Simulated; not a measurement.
# Co2Pd2, r2SCAN: a self-consistent calculation at fixed positions

Program: an electronic-structure code (development build), plane waves with its own PAW datasets. The cell is a known structure type with other elements put in, at an estimated volume. It was generated, and needn't be a real material.

## Input

Lengths are in Å, energies in eV and positions fractional. Keys for the starting density, mixing and convergence are left out.

```yaml
crystal:
  lattice:
    - [1.594809, 2.762287, 0.0]
    - [-1.594809, 2.762287, 0.0]
    - [0.0, 0.0, 4.399474]
  atoms:
    - { symbol: Co, position: [0.0, 0.0, 0.0] }
    - { symbol: Co, position: [0.0, 0.0, 0.5] }
    - { symbol: Pd, position: [0.33333, 0.33334, 0.25] }
    - { symbol: Pd, position: [0.66666, 0.66667, 0.75] }
kpoints:
  mp_grid: { grid: [6, 6, 4], shift: [0.0, 0.0, 0.0] }
magnetization:
  spin_polarized: false
scf:
  occupations: { method: fermi_dirac }
  lower_state_search: "off"
hamiltonian:
  pseudopotentials: { kind: paw }
  xc: r2scan
basis:
  ecutwfc: 500
```

## Result

- Free energy: -24224.5582 eV per cell, -6056.1395 eV per atom (its zero depends on the PAW datasets)
- Energy extrapolated to zero smearing: -24224.4850 eV per cell
- Valence electrons: 70
- k-points at the start of the run: 21
- Spin: not polarised

Electrons near each atom are the smooth valence density's integral over a sphere (radii in Å: Co 1.39, Pd 1.40). The spheres may overlap, only waves up to 11 Å⁻¹ are summed, and the values aren't ionic charges.

| Atom | Electrons |
|---|---|
| Co 1 | 19.28 |
| Co 2 | 19.28 |
| Pd 3 | 18.77 |
| Pd 4 | 18.77 |

Long-wave Fourier components of the smooth valence density, as its integral over the cell times exp(-iG·r), in electrons:

| h k l | d, Å | Re | Im |
|---|---|---|---|
| 0 1 0 | 2.762 | 13.4 | 0.00 |
| 1 0 0 | 2.762 | 13.4 | 0.00 |
| 1 1 0 | 2.762 | 13.4 | 0.00 |
| 0 1 1 | 2.339 | -15.8 | 0.00 |
| 0 1 -1 | 2.339 | 15.8 | 0.00 |
| 1 0 1 | 2.339 | -15.8 | 0.00 |
| 1 0 -1 | 2.339 | 15.8 | 0.00 |
| 1 1 1 | 2.339 | 15.8 | 0.00 |
| 1 1 -1 | 2.339 | -15.8 | 0.00 |
| 0 0 2 | 2.200 | 3.96 | 0.00 |
| 1 0 2 | 1.721 | 22.3 | 0.00 |
| 1 0 -2 | 1.721 | 22.3 | 0.00 |
| 0 1 2 | 1.721 | 22.3 | 0.00 |
| 0 1 -2 | 1.721 | 22.3 | 0.00 |

This state isn't known to be the ground state.
